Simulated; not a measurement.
# LiCoO2Ti2N2Br2, PBE: a self-consistent calculation at fixed positions

Program: an electronic-structure code (development build), plane waves with its own PAW datasets. The cell is a stack of two films. It was generated, and needn't be a real material.

## Input

Lengths are in Å, energies in eV and positions fractional. Keys for the starting density, mixing and convergence are left out.

```yaml
crystal:
  lattice:
    - [3.120892, 0.019641, 0.001061]
    - [-0.740291, -4.392744, 0.008415]
    - [0.003908, -0.022642, 11.487942]
  atoms:
    - { symbol: Li, position: [0.572308, 0.584505, 0.183402] }
    - { symbol: Co, position: [0.86526, 0.125475, 0.078958] }
    - { symbol: O, position: [0.448354, 0.362569, 0.037584] }
    - { symbol: O, position: [0.217139, 0.906687, 0.127919] }
    - { symbol: Ti, position: [0.893777, 0.846538, 0.461229] }
    - { symbol: Ti, position: [0.358173, 0.293242, 0.335292] }
    - { symbol: "N", position: [0.421977, 0.866867, 0.362255] }
    - { symbol: "N", position: [0.882041, 0.320671, 0.436298] }
    - { symbol: Br, position: [0.423056, 0.845327, 0.624714] }
    - { symbol: Br, position: [0.929629, 0.349348, 0.881553] }
kpoints:
  mp_grid: { grid: [6, 4, 2], shift: [0.5, 0.5, 0.0] }
magnetization:
  spin_polarized: false
scf:
  occupations: { method: fermi_dirac }
  lower_state_search: "off"
hamiltonian:
  pseudopotentials: { kind: paw }
  xc: pbe
basis:
  ecutwfc: 420
```

## Result

- Free energy: -17800.0094 eV per cell, -1780.0009 eV per atom (its zero depends on the PAW datasets)
- Energy extrapolated to zero smearing: -17799.8946 eV per cell
- Valence electrons: 80
- k-points at the start of the run: 24
- Spin: not polarised

Electrons near each atom are the smooth valence density's integral over a sphere (radii in Å: Li 1.40, Co 1.39, O 0.95, Ti 1.40, N 1.02, Br 1.40). The spheres may overlap, only waves up to 11 Å⁻¹ are summed, and the values aren't ionic charges.

| Atom | Electrons |
|---|---|
| Li 1 | 3.28 |
| Co 2 | 17.61 |
| O 3 | 5.57 |
| O 4 | 5.64 |
| Ti 5 | 11.65 |
| Ti 6 | 11.54 |
| N 7 | 4.99 |
| N 8 | 4.90 |
| Br 9 | 6.21 |
| Br 10 | 5.92 |

Long-wave Fourier components of the smooth valence density, as its integral over the cell times exp(-iG·r), in electrons:

| h k l | d, Å | Re | Im |
|---|---|---|---|
| 0 0 1 | 11.488 | 1.09 | -25.2 |
| 0 0 2 | 5.744 | 18.5 | -1.44 |
| 0 1 0 | 4.388 | 13.0 | -12.0 |
| 0 1 1 | 4.104 | -7.18 | -22.3 |
| 0 1 -1 | 4.094 | 7.75 | -10.5 |
| 0 0 3 | 3.829 | 3.66 | -25.5 |
| 0 1 2 | 3.494 | 9.74 | -14.2 |
| 0 1 -2 | 3.480 | 3.63 | 8.89 |
| 1 0 0 | 3.074 | 4.00 | 3.81 |
| 1 0 1 | 2.971 | 1.09 | 5.07 |
| 1 0 -1 | 2.969 | 5.48 | 1.83 |
| 0 1 3 | 2.891 | -10.5 | -23.0 |
| 0 1 -3 | 2.880 | 4.29 | 1.26 |
| 0 0 4 | 2.872 | -15.5 | -10.0 |

This state isn't known to be the ground state.
